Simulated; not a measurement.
# ScF3, PBE: a self-consistent calculation at fixed positions

Program: an electronic-structure code (development build), plane waves with its own PAW datasets. The cell matches entry 1010451 of the Crystallography Open Database, at 1.008 times its volume per atom.

## Input

Lengths are in Å, energies in eV and positions fractional. Keys for the starting density, mixing and convergence are left out.

```yaml
crystal:
  lattice:
    - [4.03236, 0.0, 0.0]
    - [0.029907, 4.03225, 0.0]
    - [0.029907, 0.029686, 4.03214]
  atoms:
    - { symbol: Sc, position: [0.0, 0.0, 0.0] }
    - { symbol: F, position: [0.5, 0.275, 0.725] }
    - { symbol: F, position: [0.725, 0.5, 0.275] }
    - { symbol: F, position: [0.275, 0.725, 0.5] }
kpoints:
  mp_grid: { grid: [5, 5, 5], shift: [0.5, 0.5, 0.5] }
magnetization:
  spin_polarized: false
scf:
  occupations: { method: fermi_dirac }
  lower_state_search: "off"
hamiltonian:
  pseudopotentials: { kind: paw }
  xc: pbe
basis:
  ecutwfc: 420
```

## Result

- Free energy: -4561.6625 eV per cell, -1140.4156 eV per atom (its zero depends on the PAW datasets)
- Energy extrapolated to zero smearing: -4561.6624 eV per cell
- Valence electrons: 32
- k-points at the start of the run: 19
- Spin: not polarised

Electrons near each atom are the smooth valence density's integral over a sphere (radii in Å: Sc 1.40, F 0.96). The spheres may overlap, only waves up to 11 Å⁻¹ are summed, and the values aren't ionic charges.

| Atom | Electrons |
|---|---|
| Sc 1 | 8.86 |
| F 2 | 6.58 |
| F 3 | 6.58 |
| F 4 | 6.58 |

Long-wave Fourier components of the smooth valence density, as its integral over the cell times exp(-iG·r), in electrons:

| h k l | d, Å | Re | Im |
|---|---|---|---|
| 0 0 1 | 4.032 | -0.73 | 0.00 |
| 0 1 0 | 4.032 | -0.73 | 0.00 |
| 1 0 0 | 4.032 | -0.73 | 0.00 |
| 0 1 1 | 2.862 | 12.9 | 0.00 |
| 1 0 1 | 2.862 | 12.9 | 0.00 |
| 1 1 0 | 2.862 | 12.9 | 0.00 |
| 0 1 -1 | 2.841 | 2.38 | -9.02 |
| 1 0 -1 | 2.841 | 2.38 | 9.02 |
| 1 -1 0 | 2.841 | 2.38 | -9.02 |
| 1 1 1 | 2.345 | -8.79 | 0.00 |
| 1 1 -1 | 2.322 | 9.13 | 0.00 |
| 1 -1 1 | 2.322 | 9.13 | 0.00 |
| 1 -1 -1 | 2.322 | 9.13 | 0.00 |
| 0 0 2 | 2.016 | 0.53 | 0.00 |

This state isn't known to be the ground state.
